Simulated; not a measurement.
# SnCl2, PBE: a self-consistent calculation at fixed positions

Program: an electronic-structure code (development build), plane waves with its own PAW datasets. The cell is a crystal's, with a point defect. It was generated, and needn't be a real material.

## Input

Lengths are in Å, energies in eV and positions fractional. Keys for the starting density, mixing and convergence are left out.

```yaml
crystal:
  lattice:
    - [3.87763, 0.000644, 0.018613]
    - [-1.938257, 3.268458, -0.030662]
    - [-1.908316, 1.049108, 6.188168]
  atoms:
    - { symbol: Sn, position: [0.907852, 0.963733, 0.943841] }
    - { symbol: Cl, position: [0.589934, 0.411917, 0.761399] }
    - { symbol: Cl, position: [0.356034, 0.476941, 0.251326] }
kpoints:
  mp_grid: { grid: [6, 6, 3], shift: [0.5, 0.5, 0.0] }
magnetization:
  spin_polarized: false
scf:
  occupations: { method: gaussian, width: 0.0559 }
hamiltonian:
  pseudopotentials: { kind: paw }
  xc: pbe
basis:
  ecutwfc: 420
```

## Result

- Free energy: -8184.2721 eV per cell, -2728.0907 eV per atom (its zero depends on the PAW datasets)
- Energy extrapolated to zero smearing: -8184.2721 eV per cell
- Valence electrons: 28
- k-points at the start of the run: 54
- Spin: not polarised

Electrons near each atom are the smooth valence density's integral over a sphere (radii in Å: Sn 1.40, Cl 1.28). The spheres may overlap, only waves up to 11 Å⁻¹ are summed, and the values aren't ionic charges.

| Atom | Electrons |
|---|---|
| Sn 1 | 12.30 |
| Cl 2 | 6.42 |
| Cl 3 | 6.17 |

Long-wave Fourier components of the smooth valence density, as the integral over the cell of the density times exp(-iG·r), in electrons:

| h k l | d, Å | Re | Im |
|---|---|---|---|
| 0 0 1 | 6.204 | 11.5 | 3.90 |
| 1 0 0 | 3.284 | 1.56 | 3.75 |
| 1 -1 -1 | 3.274 | 2.58 | 0.83 |
| 0 1 0 | 3.227 | 1.26 | -0.66 |
| 1 -1 0 | 3.154 | 12.3 | 2.09 |
| 1 0 -1 | 3.138 | 13.0 | 2.84 |
| 0 0 2 | 3.102 | -0.94 | 6.05 |
| 0 1 1 | 3.071 | 8.09 | 4.85 |
| 1 0 1 | 2.713 | 0.28 | 5.41 |
| 1 -1 -2 | 2.691 | 3.11 | -2.17 |
| 0 1 -1 | 2.691 | 5.98 | -1.48 |
| 1 -1 1 | 2.502 | 9.51 | 3.57 |
| 1 0 -2 | 2.482 | 10.7 | 0.05 |
| 0 1 2 | 2.440 | 8.69 | 6.68 |

This state isn't known to be the ground state.
